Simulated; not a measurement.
# Mg2K2Tl2, PBE: a self-consistent calculation at fixed positions

Program: an electronic-structure code (development build), plane waves with its own PAW datasets. The cell is a known structure type with other elements put in, then strained and with its atoms displaced. It was generated, and needn't be a real material.

## Input

Lengths are in Å, energies in eV and positions fractional. Keys for the starting density, mixing and convergence are left out.

```yaml
crystal:
  lattice:
    - [4.939414, -0.032545, 0.029994]
    - [-0.032545, 4.897531, -0.02836]
    - [0.051124, -0.04834, 8.259917]
  atoms:
    - { symbol: Mg, position: [0.966201, 0.030848, 0.010191] }
    - { symbol: Mg, position: [0.545973, 0.507926, 0.991549] }
    - { symbol: K, position: [0.466586, 0.991729, 0.600633] }
    - { symbol: K, position: [0.028508, 0.488998, 0.349289] }
    - { symbol: Tl, position: [0.503136, 0.029689, 0.205155] }
    - { symbol: Tl, position: [0.117833, 0.427162, 0.774077] }
kpoints:
  mp_grid: { grid: [4, 4, 2], shift: [0.0, 0.0, 0.5] }
magnetization:
  spin_polarized: false
scf:
  occupations: { method: cold, width: 0.1182 }
  lower_state_search: "off"
hamiltonian:
  pseudopotentials: { kind: paw }
  xc: pbe
basis:
  ecutwfc: 420
```

## Result

- Free energy: -29811.0823 eV per cell, -4968.5137 eV per atom (its zero depends on the PAW datasets)
- Energy extrapolated to zero smearing: -29811.0862 eV per cell
- Valence electrons: 64
- k-points at the start of the run: 16
- Spin: not polarised

Electrons near each atom are the smooth valence density's integral over a sphere (radii in Å: Mg 1.40, K 1.40, Tl 1.40). The spheres may overlap, only waves up to 11 Å⁻¹ are summed, and the values aren't ionic charges.

| Atom | Electrons |
|---|---|
| Mg 1 | 8.87 |
| Mg 2 | 8.85 |
| K 3 | 7.87 |
| K 4 | 7.85 |
| Tl 5 | 11.37 |
| Tl 6 | 11.34 |

Long-wave Fourier components of the smooth valence density, as its integral over the cell times exp(-iG·r), in electrons:

| h k l | d, Å | Re | Im |
|---|---|---|---|
| 0 0 1 | 8.259 | 12.6 | -1.55 |
| 1 0 0 | 4.939 | -2.45 | -5.12 |
| 0 1 0 | 4.897 | 0.71 | -7.69 |
| 1 0 1 | 4.262 | 6.20 | 10.8 |
| 0 1 -1 | 4.234 | -2.01 | 6.71 |
| 1 0 -1 | 4.216 | -6.17 | -0.96 |
| 0 1 1 | 4.191 | 1.42 | -11.1 |
| 0 0 2 | 4.130 | -0.72 | -2.39 |
| 1 -1 0 | 3.500 | -7.73 | 7.87 |
| 1 1 0 | 3.455 | -11.8 | 0.64 |
| 1 -1 1 | 3.243 | 12.3 | 7.23 |
| 1 -1 -1 | 3.204 | 24.7 | -3.59 |
| 1 1 1 | 3.188 | 19.0 | 0.35 |
| 1 0 2 | 3.187 | -0.61 | 21.8 |

This state isn't known to be the ground state.
